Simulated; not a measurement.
# LuTl3, PBE: a self-consistent calculation at fixed positions

Program: an electronic-structure code (development build), plane waves with its own PAW datasets. The cell matches entry 1522815 of the Crystallography Open Database, at 0.977 times its volume per atom.

## Input

Lengths are in Å, energies in eV and positions fractional. Keys for the starting density, mixing and convergence are left out.

```yaml
crystal:
  lattice:
    - [4.601594, 0.0, 0.0]
    - [0.0, 4.601594, 0.0]
    - [0.0, 0.0, 4.601594]
  atoms:
    - { symbol: Lu, position: [0.0, 0.0, 0.0] }
    - { symbol: Tl, position: [0.0, 0.5, 0.5] }
    - { symbol: Tl, position: [0.5, 0.0, 0.5] }
    - { symbol: Tl, position: [0.5, 0.5, 0.0] }
kpoints:
  mp_grid: { grid: [4, 4, 4], shift: [0.5, 0.5, 0.5] }
magnetization:
  spin_polarized: false
scf:
  occupations: { method: fermi_dirac }
  lower_state_search: "off"
hamiltonian:
  pseudopotentials: { kind: paw }
  xc: pbe
basis:
  ecutwfc: 420
```

## Result

- Free energy: -49065.0227 eV per cell, -12266.2557 eV per atom (its zero depends on the PAW datasets)
- Energy extrapolated to zero smearing: -49064.9765 eV per cell
- Valence electrons: 64
- k-points at the start of the run: 4
- Spin: not polarised

Electrons near each atom are the smooth valence density's integral over a sphere (radii in Å: Lu 1.40, Tl 1.40). The spheres may overlap, only waves up to 11 Å⁻¹ are summed, and the values aren't ionic charges.

| Atom | Electrons |
|---|---|
| Lu 1 | 22.81 |
| Tl 2 | 11.40 |
| Tl 3 | 11.40 |
| Tl 4 | 11.40 |

Long-wave Fourier components of the smooth valence density, as its integral over the cell times exp(-iG·r), in electrons:

| h k l | d, Å | Re | Im |
|---|---|---|---|
| 0 0 1 | 4.602 | 11.1 | 0.00 |
| 0 1 0 | 4.602 | 11.1 | 0.00 |
| 1 0 0 | 4.602 | 11.1 | 0.00 |
| 0 1 1 | 3.254 | 10.3 | 0.00 |
| 0 1 -1 | 3.254 | 10.3 | 0.00 |
| 1 0 1 | 3.254 | 10.3 | 0.00 |
| 1 0 -1 | 3.254 | 10.3 | 0.00 |
| 1 1 0 | 3.254 | 10.3 | 0.00 |
| 1 -1 0 | 3.254 | 10.3 | 0.00 |
| 1 1 1 | 2.657 | 33.7 | 0.00 |
| 1 1 -1 | 2.657 | 33.7 | 0.00 |
| 1 -1 1 | 2.657 | 33.7 | 0.00 |
| 1 -1 -1 | 2.657 | 33.7 | 0.00 |
| 0 0 2 | 2.301 | 28.8 | 0.00 |

This state isn't known to be the ground state.
